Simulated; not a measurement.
# Ta2Se6Zn2, r2SCAN: a self-consistent calculation at fixed positions

Program: an electronic-structure code (development build), plane waves with its own PAW datasets. The cell is a known structure type with other elements put in, then strained and with its atoms displaced. It was generated, and needn't be a real material.

## Input

Lengths are in Å, energies in eV and positions fractional. Keys for the starting density, mixing and convergence are left out.

```yaml
crystal:
  lattice:
    - [3.511655, -0.088245, -0.076092]
    - [1.939621, -7.259726, -0.265864]
    - [0.174672, -0.251091, -7.936126]
  atoms:
    - { symbol: Ta, position: [0.26515, 0.4817, 0.747006] }
    - { symbol: Ta, position: [0.733035, 0.529461, 0.251625] }
    - { symbol: Se, position: [0.891268, 0.215314, 0.754723] }
    - { symbol: Se, position: [0.101452, 0.791494, 0.251355] }
    - { symbol: Zn, position: [0.01191, 0.003411, 0.494788] }
    - { symbol: Zn, position: [0.979978, 0.998415, 0.99682] }
    - { symbol: Se, position: [0.659617, 0.659363, 0.571895] }
    - { symbol: Se, position: [0.333935, 0.337208, 0.074654] }
    - { symbol: Se, position: [0.33972, 0.337326, 0.417431] }
    - { symbol: Se, position: [0.66247, 0.656772, 0.922751] }
kpoints:
  mp_grid: { grid: [5, 3, 3], shift: [0.0, 0.5, 0.5] }
magnetization:
  spin_polarized: false
scf:
  occupations: { method: cold, width: 0.1083 }
  lower_state_search: "off"
hamiltonian:
  pseudopotentials: { kind: paw }
  xc: r2scan
basis:
  ecutwfc: 500
```

## Result

- Free energy: -59413.3724 eV per cell, -5941.3372 eV per atom (its zero depends on the PAW datasets)
- Energy extrapolated to zero smearing: -59413.3707 eV per cell
- Valence electrons: 146
- k-points at the start of the run: 23
- Spin: not polarised

Electrons near each atom are the smooth valence density's integral over a sphere (radii in Å: Ta 1.40, Se 1.40, Zn 1.40). The spheres may overlap, only waves up to 11 Å⁻¹ are summed, and the values aren't ionic charges.

| Atom | Electrons |
|---|---|
| Ta 1 | 11.34 |
| Ta 2 | 11.34 |
| Se 3 | 15.26 |
| Se 4 | 15.30 |
| Zn 5 | 10.97 |
| Zn 6 | 11.07 |
| Se 7 | 15.32 |
| Se 8 | 15.22 |
| Se 9 | 15.28 |
| Se 10 | 15.25 |

Long-wave Fourier components of the smooth valence density, as its integral over the cell times exp(-iG·r), in electrons:

| h k l | d, Å | Re | Im |
|---|---|---|---|
| 0 0 1 | 7.919 | 0.10 | -0.82 |
| 0 1 0 | 7.198 | -24.8 | 0.03 |
| 0 1 1 | 5.498 | 8.46 | -1.57 |
| 0 1 -1 | 5.171 | -8.11 | 0.04 |
| 0 0 2 | 3.960 | 5.60 | 3.00 |
| 0 2 0 | 3.599 | -9.01 | -0.95 |
| 0 1 2 | 3.563 | 13.9 | 0.64 |
| 1 1 0 | 3.445 | 14.8 | -0.06 |
| 0 1 -2 | 3.383 | 11.9 | -0.43 |
| 1 0 0 | 3.369 | 10.1 | 0.71 |
| 0 2 1 | 3.355 | 25.6 | 1.15 |
| 1 1 1 | 3.225 | 18.6 | 2.85 |
| 0 2 -1 | 3.203 | -25.5 | 0.10 |
| 1 0 1 | 3.129 | -17.1 | 1.37 |

This state isn't known to be the ground state.
